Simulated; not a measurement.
# Cl8Th2, PBE: a self-consistent calculation at fixed positions

Program: an electronic-structure code (development build), plane waves with its own PAW datasets. The cell is strained, with displaced atoms. It was generated, and needn't be a real material.

## Input

Lengths are in Å, energies in eV and positions fractional. Keys for the starting density, mixing and convergence are left out.

```yaml
crystal:
  lattice:
    - [-4.275807, 4.294078, 3.737296]
    - [4.28771, -4.289097, 3.745164]
    - [4.263182, 4.276472, -3.731634]
  atoms:
    - { symbol: Cl, position: [0.369451, 0.791357, 0.565184] }
    - { symbol: Cl, position: [0.819196, 0.750211, 0.44498] }
    - { symbol: Cl, position: [0.742199, 0.812796, 0.964195] }
    - { symbol: Cl, position: [0.817465, 0.371815, 0.070627] }
    - { symbol: Cl, position: [0.642369, 0.197896, 0.426829] }
    - { symbol: Cl, position: [0.195664, 0.630486, 0.918357] }
    - { symbol: Cl, position: [0.25988, 0.186035, 0.064291] }
    - { symbol: Cl, position: [0.208936, 0.265508, 0.578028] }
    - { symbol: Th, position: [0.86912, 0.128867, 0.756089] }
    - { symbol: Th, position: [0.139085, 0.890033, 0.264513] }
kpoints:
  mp_grid: { grid: [3, 3, 3], shift: [0.0, 0.0, 0.0] }
magnetization:
  spin_polarized: false
scf:
  occupations: { method: fermi_dirac }
  lower_state_search: "off"
hamiltonian:
  pseudopotentials: { kind: paw }
  xc: pbe
basis:
  ecutwfc: 420
```

## Result

- Free energy: -35124.8291 eV per cell, -3512.4829 eV per atom (its zero depends on the PAW datasets)
- Energy extrapolated to zero smearing: -35124.8291 eV per cell
- Valence electrons: 80
- k-points at the start of the run: 14
- Spin: not polarised

Electrons near each atom are the smooth valence density's integral over a sphere (radii in Å: Cl 1.28, Th 1.40). The spheres may overlap, only waves up to 11 Å⁻¹ are summed, and the values aren't ionic charges.

| Atom | Electrons |
|---|---|
| Cl 1 | 6.24 |
| Cl 2 | 6.25 |
| Cl 3 | 6.24 |
| Cl 4 | 6.27 |
| Cl 5 | 6.24 |
| Cl 6 | 6.23 |
| Cl 7 | 6.25 |
| Cl 8 | 6.26 |
| Th 9 | 8.44 |
| Th 10 | 8.44 |

Long-wave Fourier components of the smooth valence density, as its integral over the cell times exp(-iG·r), in electrons:

| h k l | d, Å | Re | Im |
|---|---|---|---|
| 1 -1 0 | 6.062 | -0.67 | 0.60 |
| 0 0 1 | 6.044 | -0.23 | -0.10 |
| 1 0 0 | 5.640 | 10.8 | -0.53 |
| 0 1 0 | 5.640 | 11.2 | -0.46 |
| 0 1 -1 | 5.633 | -9.63 | 0.74 |
| 1 0 -1 | 5.622 | 8.93 | 0.69 |
| 1 -1 1 | 4.285 | -18.8 | 0.45 |
| 1 -1 -1 | 4.275 | 18.9 | 1.38 |
| 1 1 -1 | 3.741 | -0.04 | -1.43 |
| 1 -2 1 | 3.414 | 1.83 | -0.65 |
| 2 -1 0 | 3.413 | 1.56 | -1.51 |
| 1 -2 0 | 3.413 | 4.54 | -1.08 |
| 1 0 1 | 3.410 | 4.13 | 0.74 |
| 0 1 1 | 3.408 | -2.70 | -1.86 |

This state isn't known to be the ground state.
